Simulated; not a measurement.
# Cs2Y2Cd2Se6, PBE: a self-consistent calculation at fixed positions

Program: an electronic-structure code (development build), plane waves with its own PAW datasets. The cell is a slab in vacuum. It was generated, and needn't be a real material.

## Input

Lengths are in Å, energies in eV and positions fractional. Keys for the starting density, mixing and convergence are left out.

```yaml
crystal:
  lattice:
    - [4.273363, 0.0, 0.0]
    - [-0.108, -10.92407, 0.0]
    - [0.0, 0.0, 19.128165]
  atoms:
    - { symbol: Cs, position: [0.900308, 0.736947, 0.142099] }
    - { symbol: Cs, position: [0.409729, 0.244279, 0.12897] }
    - { symbol: "Y", position: [0.461723, 0.99838, 0.330111] }
    - { symbol: "Y", position: [0.438013, 0.501803, 0.342598] }
    - { symbol: Cd, position: [0.923546, 0.752449, 0.374576] }
    - { symbol: Cd, position: [0.882239, 0.261331, 0.313879] }
    - { symbol: Se, position: [0.463216, 0.945407, 0.026532] }
    - { symbol: Se, position: [0.932289, 0.44912, 0.237928] }
    - { symbol: Se, position: [0.941498, 0.038433, 0.236145] }
    - { symbol: Se, position: [0.425667, 0.538378, 0.018984] }
    - { symbol: Se, position: [0.42057, 0.742096, 0.291138] }
    - { symbol: Se, position: [0.440191, 0.229456, 0.391582] }
kpoints:
  mp_grid: { grid: [4, 2, 1], shift: [0.5, 0.0, 0.0] }
magnetization:
  spin_polarized: false
scf:
  occupations: { method: fermi_dirac }
  lower_state_search: "off"
hamiltonian:
  pseudopotentials: { kind: paw }
  xc: pbe
basis:
  ecutwfc: 420
```

## Result

- Free energy: -68368.7524 eV per cell, -5697.3960 eV per atom (its zero depends on the PAW datasets)
- Energy extrapolated to zero smearing: -68368.4885 eV per cell
- Valence electrons: 176
- k-points at the start of the run: 4
- Spin: not polarised

Electrons near each atom are the smooth valence density's integral over a sphere (radii in Å: Cs 1.40, Y 1.40, Cd 1.40, Se 1.40). The spheres may overlap, only waves up to 11 Å⁻¹ are summed, and the values aren't ionic charges.

| Atom | Electrons |
|---|---|
| Cs 1 | 6.69 |
| Cs 2 | 6.69 |
| Y 3 | 8.79 |
| Y 4 | 8.71 |
| Cd 5 | 18.73 |
| Cd 6 | 18.88 |
| Se 7 | 14.61 |
| Se 8 | 15.03 |
| Se 9 | 15.01 |
| Se 10 | 14.61 |
| Se 11 | 15.12 |
| Se 12 | 15.12 |

Long-wave Fourier components of the smooth valence density, as its integral over the cell times exp(-iG·r), in electrons:

| h k l | d, Å | Re | Im |
|---|---|---|---|
| 0 0 1 | 19.128 | -3.51 | -125 |
| 0 1 0 | 10.924 | -0.31 | 0.92 |
| 0 0 2 | 9.564 | -35.6 | 43.7 |
| 0 1 1 | 9.486 | -6.17 | 8.82 |
| 0 1 -1 | 9.486 | 4.30 | 9.88 |
| 0 1 2 | 7.196 | 2.36 | 10.8 |
| 0 1 -2 | 7.196 | -2.92 | 12.9 |
| 0 0 3 | 6.376 | 72.3 | -0.71 |
| 0 1 3 | 5.507 | 3.94 | 6.16 |
| 0 1 -3 | 5.507 | -7.81 | 10.4 |
| 0 2 0 | 5.462 | -10.8 | 0.74 |
| 0 2 1 | 5.252 | 42.3 | 21.5 |
| 0 2 -1 | 5.252 | 41.3 | -14.8 |
| 0 0 4 | 4.782 | 6.44 | -38.9 |

This state isn't known to be the ground state.
